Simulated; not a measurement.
# Ba3Cd2Sb4, RPBE: a self-consistent calculation at fixed positions

Program: an electronic-structure code (development build), plane waves with its own PAW datasets. The cell matches entry 4306710 of the Crystallography Open Database, at 1.032 times its volume per atom.

## Input

Lengths are in Å, energies in eV and positions fractional. Keys for the starting density, mixing and convergence are left out.

```yaml
crystal:
  lattice:
    - [0.0, 4.918266, 0.0]
    - [9.010556, -2.459133, 0.0]
    - [2.935247, 0.0, -7.18759]
  atoms:
    - { symbol: Ba, position: [0.14194, 0.28388, 0.40969] }
    - { symbol: Ba, position: [0.85806, 0.71612, 0.59031] }
    - { symbol: Ba, position: [0.0, 0.0, 0.0] }
    - { symbol: Cd, position: [0.33167, 0.66334, 0.97174] }
    - { symbol: Cd, position: [0.66833, 0.33666, 0.02826] }
    - { symbol: Sb, position: [0.20771, 0.41542, 0.80346] }
    - { symbol: Sb, position: [0.79229, 0.58458, 0.19654] }
    - { symbol: Sb, position: [0.49775, 0.9955, 0.68486] }
    - { symbol: Sb, position: [0.50225, 0.0045, 0.31514] }
kpoints:
  mp_grid: { grid: [4, 2, 3], shift: [0.0, 0.5, 0.5] }
magnetization:
  spin_polarized: false
scf:
  occupations: { method: fermi_dirac }
  lower_state_search: "off"
hamiltonian:
  pseudopotentials: { kind: paw }
  xc: rpbe
basis:
  ecutwfc: 420
```

## Result

- Free energy: -60382.7817 eV per cell, -6709.1980 eV per atom (its zero depends on the PAW datasets)
- Energy extrapolated to zero smearing: -60382.7649 eV per cell
- Valence electrons: 130
- k-points at the start of the run: 12
- Spin: not polarised

Electrons near each atom are the smooth valence density's integral over a sphere (radii in Å: Ba 1.40, Cd 1.40, Sb 1.40). The spheres may overlap, only waves up to 11 Å⁻¹ are summed, and the values aren't ionic charges.

| Atom | Electrons |
|---|---|
| Ba 1 | 7.36 |
| Ba 2 | 7.36 |
| Ba 3 | 7.39 |
| Cd 4 | 18.70 |
| Cd 5 | 18.70 |
| Sb 6 | 13.16 |
| Sb 7 | 13.16 |
| Sb 8 | 13.16 |
| Sb 9 | 13.16 |

Long-wave Fourier components of the smooth valence density, as its integral over the cell times exp(-iG·r), in electrons:

| h k l | d, Å | Re | Im |
|---|---|---|---|
| 0 1 0 | 8.342 | -10.9 | 0.00 |
| 0 0 1 | 7.188 | 29.0 | 0.00 |
| 0 1 1 | 6.882 | -27.9 | 0.00 |
| 1 0 0 | 4.718 | -20.1 | 0.00 |
| 1 -1 0 | 4.718 | -20.1 | 0.00 |
| 0 1 -1 | 4.645 | -24.3 | 0.00 |
| 0 2 1 | 4.402 | -18.4 | 0.00 |
| 0 2 0 | 4.171 | 13.9 | 0.00 |
| 1 0 1 | 4.153 | 16.2 | 0.00 |
| 1 -1 -1 | 4.153 | 16.2 | 0.00 |
| 0 1 2 | 3.876 | -4.49 | 0.00 |
| 1 0 -1 | 3.764 | -25.0 | 0.00 |
| 1 -1 1 | 3.764 | -25.0 | 0.00 |
| 1 1 0 | 3.684 | -8.82 | 0.00 |

This state isn't known to be the ground state.
